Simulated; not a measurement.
# Pb2CoAsO6, PBE with spin-orbit coupling: a self-consistent calculation at fixed positions

Program: an electronic-structure code (development build), plane waves with its own PAW datasets. The cell is a known structure type with other elements put in, at an estimated volume. It was generated, and needn't be a real material.

## Input

Lengths are in Å, energies in eV and positions fractional. Keys for the starting density, mixing and convergence are left out.

```yaml
crystal:
  lattice:
    - [-2.738746, 2.738746, 3.872009]
    - [2.738746, -2.738746, 3.872009]
    - [2.738746, 2.738746, -3.872009]
  atoms:
    - { symbol: Pb, position: [0.25, 0.75, 0.5] }
    - { symbol: Pb, position: [0.75, 0.25, 0.5] }
    - { symbol: Co, position: [0.0, 0.0, 0.0] }
    - { symbol: As, position: [0.5, 0.5, 0.0] }
    - { symbol: O, position: [0.26145, 0.26145, 0.5229] }
    - { symbol: O, position: [0.26145, 0.73855, 0.0] }
    - { symbol: O, position: [0.73855, 0.73855, 0.4771] }
    - { symbol: O, position: [0.73855, 0.26145, 0.0] }
    - { symbol: O, position: [0.2596, 0.2596, 0.0] }
    - { symbol: O, position: [0.7404, 0.7404, 0.0] }
kpoints:
  mp_grid: { grid: [4, 4, 5], shift: [0.5, 0.5, 0.5] }
magnetization:
  noncollinear: true
  spin_orbit: true
scf:
  occupations: { method: fermi_dirac }
hamiltonian:
  pseudopotentials: { kind: paw_fr }
  xc: pbe
basis:
  ecutwfc: 420
```

## Result

- Free energy: -37270.9963 eV per cell, -3727.0996 eV per atom (its zero depends on the PAW datasets)
- Energy extrapolated to zero smearing: -37270.8892 eV per cell
- Valence electrons: 96
- k-points at the start of the run: 26
- Spin: spinor wavefunctions, with every site's spin moment under 0.01 μB

Electrons near each atom are the smooth valence density's integral over a sphere (radii in Å: Pb 1.40, Co 1.39, As 1.40, O 0.95). The spheres may overlap, only waves up to 11 Å⁻¹ are summed, and the values aren't ionic charges.

| Atom | Electrons |
|---|---|
| Pb 1 | 11.78 |
| Pb 2 | 11.78 |
| Co 3 | 16.86 |
| As 4 | 15.92 |
| O 5 | 5.70 |
| O 6 | 5.70 |
| O 7 | 5.70 |
| O 8 | 5.70 |
| O 9 | 5.69 |
| O 10 | 5.69 |

Long-wave Fourier components of the smooth valence density, as its integral over the cell times exp(-iG·r), in electrons:

| h k l | d, Å | Re | Im |
|---|---|---|---|
| 0 1 0 | 4.472 | 0.34 | 0.00 |
| 0 1 -1 | 4.472 | 0.34 | 0.00 |
| 1 0 0 | 4.472 | 0.34 | 0.00 |
| 1 0 -1 | 4.472 | 0.34 | 0.00 |
| 0 0 1 | 3.873 | 16.7 | 0.00 |
| 1 -1 0 | 3.873 | 16.7 | 0.00 |
| 1 1 -1 | 3.872 | 16.7 | 0.00 |
| 1 -1 1 | 2.739 | 26.3 | 0.00 |
| 1 -1 -1 | 2.739 | 26.3 | 0.00 |
| 0 2 -1 | 2.738 | 26.2 | 0.00 |
| 1 1 0 | 2.738 | 26.2 | 0.00 |
| 1 1 -2 | 2.738 | 26.2 | 0.00 |
| 2 0 -1 | 2.738 | 26.2 | 0.00 |
| 0 1 1 | 2.336 | 3.16 | 0.00 |

A later search on this cell and these settings reached a state 54 meV per atom lower, so the state above isn't the ground state.
